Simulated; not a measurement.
# In2Bi2F7, PBE with spin-orbit coupling: a self-consistent calculation at fixed positions

Program: an electronic-structure code (development build), plane waves with its own PAW datasets. The cell is a known structure type with other elements put in, at an estimated volume. It was generated, and needn't be a real material.

## Input

Lengths are in Å, energies in eV and positions fractional. Keys for the starting density, mixing and convergence are left out.

```yaml
crystal:
  lattice:
    - [3.695397, 4.877345, 0.0]
    - [3.695397, -4.877345, 0.0]
    - [1.183561, 0.0, -5.338694]
  atoms:
    - { symbol: In, position: [0.30714, 0.69286, 0.0] }
    - { symbol: In, position: [0.69286, 0.30714, 0.0] }
    - { symbol: Bi, position: [0.23254, 0.23254, 0.59248] }
    - { symbol: Bi, position: [0.76746, 0.76746, 0.40752] }
    - { symbol: F, position: [0.0, 0.0, 0.5] }
    - { symbol: F, position: [0.4084, 0.4084, 0.2718] }
    - { symbol: F, position: [0.5916, 0.5916, 0.7282] }
    - { symbol: F, position: [0.4049, 0.0733, 0.7879] }
    - { symbol: F, position: [0.9267, 0.5951, 0.2121] }
    - { symbol: F, position: [0.5951, 0.9267, 0.2121] }
    - { symbol: F, position: [0.0733, 0.4049, 0.7879] }
kpoints:
  mp_grid: { grid: [3, 3, 4], shift: [0.5, 0.5, 0.0] }
magnetization:
  noncollinear: true
  spin_orbit: true
scf:
  occupations: { method: fermi_dirac, width: 0.0159 }
hamiltonian:
  pseudopotentials: { kind: paw_fr }
  xc: pbe
basis:
  ecutwfc: 420
```

## Result

- Free energy: -41724.8712 eV per cell, -3793.1701 eV per atom (its zero depends on the PAW datasets)
- Energy extrapolated to zero smearing: -41724.8678 eV per cell
- Valence electrons: 105
- k-points at the start of the run: 14
- Spin: spinor wavefunctions, with every site's spin moment under 0.01 μB

Electrons near each atom are the smooth valence density's integral over a sphere (radii in Å: In 1.40, Bi 1.40, F 0.96). The spheres may overlap, only waves up to 11 Å⁻¹ are summed, and the values aren't ionic charges.

| Atom | Electrons |
|---|---|
| In 1 | 11.43 |
| In 2 | 11.43 |
| Bi 3 | 13.68 |
| Bi 4 | 13.68 |
| F 5 | 6.95 |
| F 6 | 6.81 |
| F 7 | 6.81 |
| F 8 | 6.80 |
| F 9 | 6.80 |
| F 10 | 6.80 |
| F 11 | 6.80 |

Long-wave Fourier components of the smooth valence density, as its integral over the cell times exp(-iG·r), in electrons:

| h k l | d, Å | Re | Im |
|---|---|---|---|
| 0 1 0 | 5.801 | -8.64 | 0.00 |
| 1 0 0 | 5.801 | -8.64 | 0.00 |
| 0 0 1 | 5.339 | -0.42 | 0.00 |
| 1 -1 0 | 4.877 | 13.6 | 0.00 |
| 0 1 1 | 4.321 | 3.79 | 0.00 |
| 1 0 1 | 4.321 | 3.79 | 0.00 |
| 0 1 -1 | 3.627 | -27.6 | 0.00 |
| 1 0 -1 | 3.627 | -27.6 | 0.00 |
| 1 1 0 | 3.608 | -13.5 | 0.00 |
| 1 -1 1 | 3.601 | -38.9 | 0.00 |
| 1 -1 -1 | 3.601 | -38.9 | 0.00 |
| 1 1 1 | 3.344 | 34.7 | 0.00 |
| 1 -2 0 | 2.965 | 9.69 | 0.00 |
| 2 -1 0 | 2.965 | 9.69 | 0.00 |

This state isn't known to be the ground state.
